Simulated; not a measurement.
# PdRb2Cl6, a composed functional: a self-consistent calculation at fixed positions

Program: an electronic-structure code (development build), plane waves with its own PAW datasets. The cell is strained, with displaced atoms. It was generated, and needn't be a real material.

## Input

Lengths are in Å, energies in eV and positions fractional. Keys for the starting density, mixing and convergence are left out.

```yaml
crystal:
  lattice:
    - [0.122517, 5.245556, 4.945069]
    - [5.377291, -0.007065, 5.074652]
    - [5.23884, 5.236688, 0.131386]
  atoms:
    - { symbol: Pd, position: [0.99858, 0.009225, 0.994921] }
    - { symbol: Rb, position: [0.261231, 0.250105, 0.249458] }
    - { symbol: Rb, position: [0.749223, 0.748513, 0.757369] }
    - { symbol: Cl, position: [0.775452, 0.228268, 0.238485] }
    - { symbol: Cl, position: [0.249852, 0.754704, 0.239522] }
    - { symbol: Cl, position: [0.232457, 0.770725, 0.761592] }
    - { symbol: Cl, position: [0.752787, 0.247108, 0.759684] }
    - { symbol: Cl, position: [0.240388, 0.244281, 0.753656] }
    - { symbol: Cl, position: [0.756976, 0.756586, 0.247722] }
kpoints:
  mp_grid: { grid: [3, 3, 3], shift: [0.5, 0.0, 0.0] }
magnetization:
  spin_polarized: false
scf:
  occupations: { method: cold, width: 0.0403 }
  lower_state_search: "off"
hamiltonian:
  pseudopotentials: { kind: paw }
  xc: { exchange: r2scan, correlation: pbesol }
basis:
  ecutwfc: 500
```

## Result

- Free energy: -20094.6671 eV per cell, -2232.7408 eV per atom (its zero depends on the PAW datasets)
- Energy extrapolated to zero smearing: -20094.6671 eV per cell
- Valence electrons: 78
- k-points at the start of the run: 14
- Spin: not polarised

Electrons near each atom are the smooth valence density's integral over a sphere (radii in Å: Pd 1.40, Rb 1.40, Cl 1.28). The spheres may overlap, only waves up to 11 Å⁻¹ are summed, and the values aren't ionic charges.

| Atom | Electrons |
|---|---|
| Pd 1 | 17.00 |
| Rb 2 | 7.45 |
| Rb 3 | 7.44 |
| Cl 4 | 6.16 |
| Cl 5 | 6.12 |
| Cl 6 | 6.15 |
| Cl 7 | 6.13 |
| Cl 8 | 6.19 |
| Cl 9 | 6.16 |

Long-wave Fourier components of the smooth valence density, as the integral over the cell of the density times exp(-iG·r), in electrons:

| h k l | d, Å | Re | Im |
|---|---|---|---|
| 0 1 0 | 6.041 | 18.0 | -0.87 |
| 1 1 1 | 6.031 | 18.3 | -0.30 |
| 1 0 0 | 5.836 | 17.4 | 0.11 |
| 0 0 1 | 5.823 | 17.8 | 0.47 |
| 1 0 1 | 5.245 | 13.1 | 1.18 |
| 0 1 1 | 5.242 | 13.3 | -0.32 |
| 1 1 0 | 4.939 | 12.9 | -0.82 |
| 1 -1 0 | 3.713 | 14.8 | 0.86 |
| 1 1 2 | 3.702 | 14.6 | -0.30 |
| 1 2 1 | 3.690 | 14.6 | -1.44 |
| 2 1 1 | 3.597 | 14.2 | -1.26 |
| 0 1 -1 | 3.595 | 14.2 | -0.82 |
| 1 0 -1 | 3.506 | 14.2 | -0.40 |
| 0 2 1 | 3.193 | 9.57 | -1.03 |

This state isn't known to be the ground state.
